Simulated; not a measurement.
# B2Na6Se6, a composed functional: a self-consistent calculation at fixed positions

Program: an electronic-structure code (development build), plane waves with its own PAW datasets. The cell is a known structure type with other elements put in, at an estimated volume. It was generated, and needn't be a real material.

## Input

Lengths are in Å, energies in eV and positions fractional. Keys for the starting density, mixing and convergence are left out.

```yaml
crystal:
  lattice:
    - [0.0, 6.994338, 0.0]
    - [6.22028, -3.497169, 0.0]
    - [-2.053821, 3.497169, -7.776919]
  atoms:
    - { symbol: B, position: [0.9217, 0.75, 0.75] }
    - { symbol: B, position: [0.0783, 0.25, 0.25] }
    - { symbol: Na, position: [0.61623, 0.30978, 0.5043] }
    - { symbol: Na, position: [0.81075, 0.19022, 0.9957] }
    - { symbol: Na, position: [0.38377, 0.69022, 0.4957] }
    - { symbol: Na, position: [0.18925, 0.80978, 0.0043] }
    - { symbol: Se, position: [0.64347, 0.75, 0.75] }
    - { symbol: Se, position: [0.35653, 0.25, 0.25] }
    - { symbol: Na, position: [0.5, 0.5, 0.0] }
    - { symbol: Na, position: [0.0, 0.0, 0.5] }
    - { symbol: Se, position: [0.1934, 0.01779, 0.74679] }
    - { symbol: Se, position: [0.9224, 0.48221, 0.75321] }
    - { symbol: Se, position: [0.8066, 0.98221, 0.25321] }
    - { symbol: Se, position: [0.0776, 0.51779, 0.24679] }
kpoints:
  mp_grid: { grid: [3, 3, 3], shift: [0.0, 0.5, 0.5] }
magnetization:
  spin_polarized: false
scf:
  occupations: { method: fermi_dirac }
  lower_state_search: "off"
hamiltonian:
  pseudopotentials: { kind: paw }
  xc: { exchange: r2scan, correlation: pbe }
basis:
  ecutwfc: 500
```

## Result

- Free energy: -42124.8606 eV per cell, -3008.9186 eV per atom (its zero depends on the PAW datasets)
- Energy extrapolated to zero smearing: -42124.8606 eV per cell
- Valence electrons: 156
- k-points at the start of the run: 10
- Spin: not polarised

Electrons near each atom are the smooth valence density's integral over a sphere (radii in Å: B 1.15, Na 1.40, Se 1.40). The spheres may overlap, only waves up to 11 Å⁻¹ are summed, and the values aren't ionic charges.

| Atom | Electrons |
|---|---|
| B 1 | 3.08 |
| B 2 | 3.08 |
| Na 3 | 8.20 |
| Na 4 | 8.20 |
| Na 5 | 8.20 |
| Na 6 | 8.20 |
| Se 7 | 15.28 |
| Se 8 | 15.28 |
| Na 9 | 8.23 |
| Na 10 | 8.23 |
| Se 11 | 15.27 |
| Se 12 | 15.27 |
| Se 13 | 15.27 |
| Se 14 | 15.27 |

Long-wave Fourier components of the smooth valence density, as its integral over the cell times exp(-iG·r), in electrons:

| h k l | d, Å | Re | Im |
|---|---|---|---|
| 1 0 0 | 5.897 | 15.8 | 0.00 |
| 1 -1 1 | 5.897 | 15.8 | 0.00 |
| 0 1 -1 | 5.483 | 20.4 | 0.00 |
| 1 0 1 | 5.406 | -9.55 | 0.00 |
| 1 -1 0 | 5.406 | 9.55 | 0.00 |
| 0 1 1 | 4.260 | -28.5 | 0.00 |
| 1 0 -1 | 4.212 | 12.6 | 0.00 |
| 1 -1 2 | 4.212 | -12.6 | 0.00 |
| 0 0 2 | 3.889 | -35.9 | 0.00 |
| 1 0 2 | 3.708 | -24.9 | 0.00 |
| 1 -1 -1 | 3.708 | -24.9 | 0.00 |
| 1 1 0 | 3.567 | 6.30 | 0.00 |
| 1 -2 1 | 3.567 | -6.30 | 0.00 |
| 2 -1 1 | 3.497 | -7.26 | 0.00 |

This state isn't known to be the ground state.
